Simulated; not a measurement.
# Ni4B2O8, PBEsol: a self-consistent calculation at fixed positions

Program: an electronic-structure code (development build), plane waves with its own PAW datasets. The cell is a known structure type with other elements put in, at an estimated volume. It was generated, and needn't be a real material.

## Input

Lengths are in Å, energies in eV and positions fractional. Keys for the starting density, mixing and convergence are left out.

```yaml
crystal:
  lattice:
    - [0.0, 3.89541952, 3.89541952]
    - [3.89541952, 0.0, 3.89541952]
    - [3.89541952, 3.89541952, 0.0]
  atoms:
    - { symbol: Ni, position: [0.625, 0.625, 0.625] }
    - { symbol: Ni, position: [0.125, 0.625, 0.625] }
    - { symbol: Ni, position: [0.625, 0.625, 0.125] }
    - { symbol: Ni, position: [0.625, 0.125, 0.625] }
    - { symbol: B, position: [0.0, 0.0, 0.0] }
    - { symbol: B, position: [0.25, 0.25, 0.25] }
    - { symbol: O, position: [0.3689, 0.3689, 0.3689] }
    - { symbol: O, position: [0.3567, 0.8811, 0.8811] }
    - { symbol: O, position: [0.3689, 0.3689, 0.8933] }
    - { symbol: O, position: [0.8811, 0.3567, 0.8811] }
    - { symbol: O, position: [0.8933, 0.3689, 0.3689] }
    - { symbol: O, position: [0.8811, 0.8811, 0.8811] }
    - { symbol: O, position: [0.3689, 0.8933, 0.3689] }
    - { symbol: O, position: [0.8811, 0.8811, 0.3567] }
kpoints:
  mp_grid: { grid: [4, 4, 4], shift: [0.0, 0.0, 0.0] }
magnetization:
  spin_polarized: false
scf:
  occupations: { method: methfessel_paxton, width: 0.1677 }
  lower_state_search: "off"
hamiltonian:
  pseudopotentials: { kind: paw }
  xc: pbesol
basis:
  ecutwfc: 420
```

## Result

- Free energy: -28006.5709 eV per cell, -2000.4693 eV per atom (its zero depends on the PAW datasets)
- Energy extrapolated to zero smearing: -28006.5720 eV per cell
- Valence electrons: 126
- k-points at the start of the run: 8
- Spin: not polarised

Electrons near each atom are the smooth valence density's integral over a sphere (radii in Å: Ni 1.38, B 1.15, O 0.95). The spheres may overlap, only waves up to 11 Å⁻¹ are summed, and the values aren't ionic charges.

| Atom | Electrons |
|---|---|
| Ni 1 | 18.23 |
| Ni 2 | 18.23 |
| Ni 3 | 18.23 |
| Ni 4 | 18.23 |
| B 5 | 3.61 |
| B 6 | 3.61 |
| O 7 | 5.70 |
| O 8 | 5.70 |
| O 9 | 5.70 |
| O 10 | 5.70 |
| O 11 | 5.70 |
| O 12 | 5.70 |
| O 13 | 5.70 |
| O 14 | 5.70 |

Long-wave Fourier components of the smooth valence density, as its integral over the cell times exp(-iG·r), in electrons:

| h k l | d, Å | Re | Im |
|---|---|---|---|
| 0 1 0 | 4.498 | -18.4 | 18.4 |
| 1 0 0 | 4.498 | -18.4 | 18.4 |
| 1 1 1 | 4.498 | -18.4 | -18.4 |
| 0 0 1 | 4.498 | -18.4 | 18.4 |
| 1 1 2 | 2.755 | 2.04 | 0.00 |
| 1 2 1 | 2.755 | 2.04 | 0.00 |
| 1 -1 0 | 2.755 | 2.04 | 0.00 |
| 2 1 1 | 2.755 | 2.04 | 0.00 |
| 0 1 -1 | 2.755 | 2.04 | 0.00 |
| 1 0 -1 | 2.755 | 2.04 | 0.00 |
| 0 2 1 | 2.349 | 17.7 | 17.7 |
| 1 2 0 | 2.349 | 17.7 | 17.7 |
| 1 2 2 | 2.349 | 17.7 | -17.7 |
| 1 -1 1 | 2.349 | 17.7 | -17.7 |

This state isn't known to be the ground state.
